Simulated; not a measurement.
# Pb2Te2, PBE: a self-consistent calculation at fixed positions

Program: an electronic-structure code (development build), plane waves with its own PAW datasets. The cell is strained, with displaced atoms. It was generated, and needn't be a real material.

## Input

Lengths are in Å, energies in eV and positions fractional. Keys for the starting density, mixing and convergence are left out.

```yaml
crystal:
  lattice:
    - [-3.281589, -0.008956, 3.306047]
    - [3.260067, 0.01396, 3.284525]
    - [0.022916, 6.588527, 0.005003]
  atoms:
    - { symbol: Pb, position: [0.979873, 0.055492, 0.991151] }
    - { symbol: Pb, position: [0.515953, 0.487649, 0.534818] }
    - { symbol: Te, position: [0.962411, 0.035908, 0.507086] }
    - { symbol: Te, position: [0.515128, 0.460437, 0.954093] }
kpoints:
  mp_grid: { grid: [4, 4, 3], shift: [0.0, 0.0, 0.0] }
magnetization:
  spin_polarized: false
scf:
  occupations: { method: fermi_dirac }
  lower_state_search: "off"
hamiltonian:
  pseudopotentials: { kind: paw }
  xc: pbe
basis:
  ecutwfc: 420
```

## Result

- Free energy: -37773.8109 eV per cell, -9443.4527 eV per atom (its zero depends on the PAW datasets)
- Energy extrapolated to zero smearing: -37773.8101 eV per cell
- Valence electrons: 60
- k-points at the start of the run: 26
- Spin: not polarised

Electrons near each atom are the smooth valence density's integral over a sphere (radii in Å: Pb 1.40, Te 1.40). The spheres may overlap, only waves up to 11 Å⁻¹ are summed, and the values aren't ionic charges.

| Atom | Electrons |
|---|---|
| Pb 1 | 11.92 |
| Pb 2 | 11.98 |
| Te 3 | 14.11 |
| Te 4 | 14.19 |

Long-wave Fourier components of the smooth valence density, as its integral over the cell times exp(-iG·r), in electrons:

| h k l | d, Å | Re | Im |
|---|---|---|---|
| 0 0 1 | 6.588 | -0.36 | 7.88 |
| 1 0 0 | 4.658 | -0.34 | 6.45 |
| 0 1 0 | 4.628 | -0.52 | -10.2 |
| 1 0 -1 | 3.810 | -3.02 | 2.81 |
| 0 1 1 | 3.798 | -2.64 | -6.65 |
| 1 0 1 | 3.796 | -4.41 | -5.50 |
| 0 1 -1 | 3.776 | -5.13 | 1.53 |
| 1 1 0 | 3.295 | 36.3 | -0.31 |
| 0 0 2 | 3.294 | 34.1 | 2.13 |
| 1 -1 0 | 3.271 | 33.8 | 3.36 |
| 1 1 1 | 2.949 | -0.77 | 4.81 |
| 1 1 -1 | 2.945 | -0.19 | -5.16 |
| 1 -1 -1 | 2.938 | -1.26 | -7.31 |
| 1 -1 1 | 2.921 | 0.36 | 2.17 |

This state isn't known to be the ground state.
